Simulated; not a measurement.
# Os10Rh4, PBE: a self-consistent calculation at fixed positions

Program: an electronic-structure code (development build), plane waves with its own PAW datasets. The cell is a known structure type with other elements put in, at an estimated volume. It was generated, and needn't be a real material.

## Input

Lengths are in Å, energies in eV and positions fractional. Keys for the starting density, mixing and convergence are left out.

```yaml
crystal:
  lattice:
    - [8.464649, 0.0, 0.0]
    - [0.0, 3.64271, 0.0]
    - [-0.785302, 0.0, 5.917037]
  atoms:
    - { symbol: Os, position: [0.4286, 0.0, 0.2858] }
    - { symbol: Os, position: [0.9286, 0.5, 0.2858] }
    - { symbol: Rh, position: [0.5, 0.5, 0.0] }
    - { symbol: Os, position: [0.5714, 0.0, 0.7143] }
    - { symbol: Os, position: [0.2143, 0.5, 0.1429] }
    - { symbol: Rh, position: [0.0, 0.0, 0.0] }
    - { symbol: Os, position: [0.2858, 0.0, 0.8571] }
    - { symbol: Os, position: [0.0714, 0.5, 0.7143] }
    - { symbol: Os, position: [0.7143, 0.0, 0.1429] }
    - { symbol: Rh, position: [0.6429, 0.5, 0.4286] }
    - { symbol: Rh, position: [0.1429, 0.0, 0.4286] }
    - { symbol: Os, position: [0.3571, 0.5, 0.5714] }
    - { symbol: Os, position: [0.8571, 0.0, 0.5714] }
    - { symbol: Os, position: [0.7857, 0.5, 0.8571] }
kpoints:
  mp_grid: { grid: [2, 5, 3], shift: [0.5, 0.5, 0.5] }
magnetization:
  spin_polarized: false
scf:
  occupations: { method: fermi_dirac }
  lower_state_search: "off"
hamiltonian:
  pseudopotentials: { kind: paw }
  xc: pbe
basis:
  ecutwfc: 420
```

## Result

- Free energy: -139453.4960 eV per cell, -9960.9640 eV per atom (its zero depends on the PAW datasets)
- Energy extrapolated to zero smearing: -139453.2844 eV per cell
- Valence electrons: 228
- k-points at the start of the run: 9
- Spin: not polarised

Electrons near each atom are the smooth valence density's integral over a sphere (radii in Å: Os 1.40, Rh 1.40). The spheres may overlap, only waves up to 11 Å⁻¹ are summed, and the values aren't ionic charges.

| Atom | Electrons |
|---|---|
| Os 1 | 15.35 |
| Os 2 | 15.35 |
| Rh 3 | 16.93 |
| Os 4 | 15.37 |
| Os 5 | 15.35 |
| Rh 6 | 16.93 |
| Os 7 | 15.38 |
| Os 8 | 15.37 |
| Os 9 | 15.35 |
| Rh 10 | 16.93 |
| Rh 11 | 16.93 |
| Os 12 | 15.38 |
| Os 13 | 15.38 |
| Os 14 | 15.38 |

Long-wave Fourier components of the smooth valence density, as its integral over the cell times exp(-iG·r), in electrons:

| h k l | d, Å | Re | Im |
|---|---|---|---|
| 0 0 1 | 5.917 | 0.23 | -1.10 |
| 2 0 0 | 4.196 | 2.24 | -2.81 |
| 2 0 -1 | 3.657 | 4.95 | 2.36 |
| 1 1 0 | 3.341 | 5.09 | -2.46 |
| 1 -1 0 | 3.341 | 5.09 | -2.46 |
| 2 0 1 | 3.228 | 2.53 | 3.15 |
| 1 1 -1 | 2.977 | 2.51 | 3.15 |
| 1 -1 -1 | 2.977 | 2.51 | 3.15 |
| 0 0 2 | 2.958 | 5.29 | 2.57 |
| 1 1 1 | 2.846 | 0.35 | 1.42 |
| 1 -1 1 | 2.846 | 0.35 | 1.42 |
| 2 0 -2 | 2.583 | 0.34 | -1.45 |
| 2 0 2 | 2.281 | 5.34 | -2.57 |
| 1 1 -2 | 2.275 | 2.56 | -3.19 |

This state isn't known to be the ground state.
